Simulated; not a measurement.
# CsI3SnLi2Al4, r2SCAN: a self-consistent calculation at fixed positions

Program: an electronic-structure code (development build), plane waves with its own PAW datasets. The cell is a stack of two films. It was generated, and needn't be a real material.

## Input

Lengths are in Å, energies in eV and positions fractional. Keys for the starting density, mixing and convergence are left out.

```yaml
crystal:
  lattice:
    - [5.61296, -0.052376, 0.02997]
    - [0.052376, -5.677042, -0.03374]
    - [0.059953, 0.067495, 11.265134]
  atoms:
    - { symbol: Cs, position: [0.40217, 0.36965, 0.162825] }
    - { symbol: I, position: [0.387912, 0.854491, 0.487032] }
    - { symbol: I, position: [0.908585, 0.863791, 0.173211] }
    - { symbol: I, position: [0.90222, 0.372991, 0.493057] }
    - { symbol: Sn, position: [0.897735, 0.867713, 0.494218] }
    - { symbol: Li, position: [0.036871, 0.023825, 0.730487] }
    - { symbol: Li, position: [0.549449, 0.011968, 0.861032] }
    - { symbol: Al, position: [0.051312, 0.77489, 0.920402] }
    - { symbol: Al, position: [0.052045, 0.287587, 0.919085] }
    - { symbol: Al, position: [0.311952, 0.533493, 0.794456] }
    - { symbol: Al, position: [0.805564, 0.524836, 0.790747] }
kpoints:
  mp_grid: { grid: [3, 3, 2], shift: [0.0, 0.5, 0.5] }
magnetization:
  spin_polarized: false
scf:
  occupations: { method: fermi_dirac }
  lower_state_search: "off"
hamiltonian:
  pseudopotentials: { kind: paw }
  xc: r2scan
basis:
  ecutwfc: 500
```

## Result

- Free energy: -36881.6438 eV per cell, -3352.8767 eV per atom (its zero depends on the PAW datasets)
- Energy extrapolated to zero smearing: -36881.5920 eV per cell
- Valence electrons: 92
- k-points at the start of the run: 9
- Spin: not polarised

Electrons near each atom are the smooth valence density's integral over a sphere (radii in Å: Cs 1.40, I 1.40, Sn 1.40, Li 1.40, Al 1.40). The spheres may overlap, only waves up to 11 Å⁻¹ are summed, and the values aren't ionic charges.

| Atom | Electrons |
|---|---|
| Cs 1 | 6.68 |
| I 2 | 15.17 |
| I 3 | 15.09 |
| I 4 | 15.19 |
| Sn 5 | 12.24 |
| Li 6 | 2.61 |
| Li 7 | 2.37 |
| Al 8 | 2.09 |
| Al 9 | 2.12 |
| Al 10 | 2.02 |
| Al 11 | 2.02 |

Long-wave Fourier components of the smooth valence density, as its integral over the cell times exp(-iG·r), in electrons:

| h k l | d, Å | Re | Im |
|---|---|---|---|
| 0 0 1 | 11.264 | -26.5 | -11.1 |
| 0 1 0 | 5.676 | 12.6 | 16.2 |
| 0 0 2 | 5.632 | 25.0 | -5.81 |
| 1 0 0 | 5.612 | 20.7 | 9.15 |
| 0 1 -1 | 5.094 | -10.3 | -1.97 |
| 1 0 1 | 5.045 | -1.37 | -8.57 |
| 0 1 1 | 5.044 | 2.40 | -10.9 |
| 1 0 -1 | 5.002 | -9.71 | -0.20 |
| 1 1 0 | 4.029 | 2.01 | 2.15 |
| 0 1 -2 | 4.022 | -1.53 | 7.03 |
| 1 0 2 | 3.997 | 7.41 | -3.42 |
| 0 1 2 | 3.974 | 4.96 | 1.52 |
| 1 -1 0 | 3.954 | 1.89 | -1.01 |
| 1 0 -2 | 3.954 | 0.38 | 8.10 |

This state isn't known to be the ground state.
